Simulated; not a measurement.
# In2S2, r2SCAN: a self-consistent calculation at fixed positions

Program: an electronic-structure code (development build), plane waves with its own PAW datasets. The cell is a known structure type with other elements put in, at an estimated volume. It was generated, and needn't be a real material.

## Input

Lengths are in Å, energies in eV and positions fractional. Keys for the starting density, mixing and convergence are left out.

```yaml
crystal:
  lattice:
    - [3.935937, 0.0, 0.0]
    - [-1.967968, 3.408624, 0.0]
    - [0.0, 0.0, 6.342284]
  atoms:
    - { symbol: In, position: [0.3333, 0.6667, 0.0] }
    - { symbol: In, position: [0.6666, 0.3333, 0.5] }
    - { symbol: S, position: [0.3333, 0.6667, 0.375] }
    - { symbol: S, position: [0.6666, 0.3333, 0.875] }
kpoints:
  mp_grid: { grid: [5, 5, 3], shift: [0.0, 0.0, 0.5] }
magnetization:
  spin_polarized: false
scf:
  occupations: { method: fermi_dirac }
  lower_state_search: "off"
hamiltonian:
  pseudopotentials: { kind: paw }
  xc: r2scan
basis:
  ecutwfc: 500
```

## Result

- Free energy: -13034.3760 eV per cell, -3258.5940 eV per atom (its zero depends on the PAW datasets)
- Energy extrapolated to zero smearing: -13034.3326 eV per cell
- Valence electrons: 38
- k-points at the start of the run: 18
- Spin: not polarised

Electrons near each atom are the smooth valence density's integral over a sphere (radii in Å: In 1.40, S 1.32). The spheres may overlap, only waves up to 11 Å⁻¹ are summed, and the values aren't ionic charges.

| Atom | Electrons |
|---|---|
| In 1 | 11.78 |
| In 2 | 11.78 |
| S 3 | 5.63 |
| S 4 | 5.63 |

Long-wave Fourier components of the smooth valence density, as the integral over the cell of the density times exp(-iG·r), in electrons:

| h k l | d, Å | Re | Im |
|---|---|---|---|
| 0 1 0 | 3.409 | -11.5 | 0.00 |
| 1 0 0 | 3.409 | -11.5 | 0.00 |
| 1 -1 0 | 3.409 | -11.5 | 0.00 |
| 0 0 2 | 3.171 | 15.8 | 5.88 |
| 0 1 1 | 3.002 | 3.23 | 9.85 |
| 0 1 -1 | 3.002 | -3.23 | 9.85 |
| 1 0 1 | 3.002 | -3.23 | -9.85 |
| 1 0 -1 | 3.002 | 3.23 | -9.85 |
| 1 -1 1 | 3.002 | 3.23 | 9.85 |
| 1 -1 -1 | 3.002 | -3.23 | 9.85 |
| 0 1 2 | 2.322 | -5.85 | -1.45 |
| 0 1 -2 | 2.322 | -5.85 | 1.45 |
| 1 0 2 | 2.322 | -5.85 | -1.46 |
| 1 0 -2 | 2.322 | -5.85 | 1.45 |

This state isn't known to be the ground state.
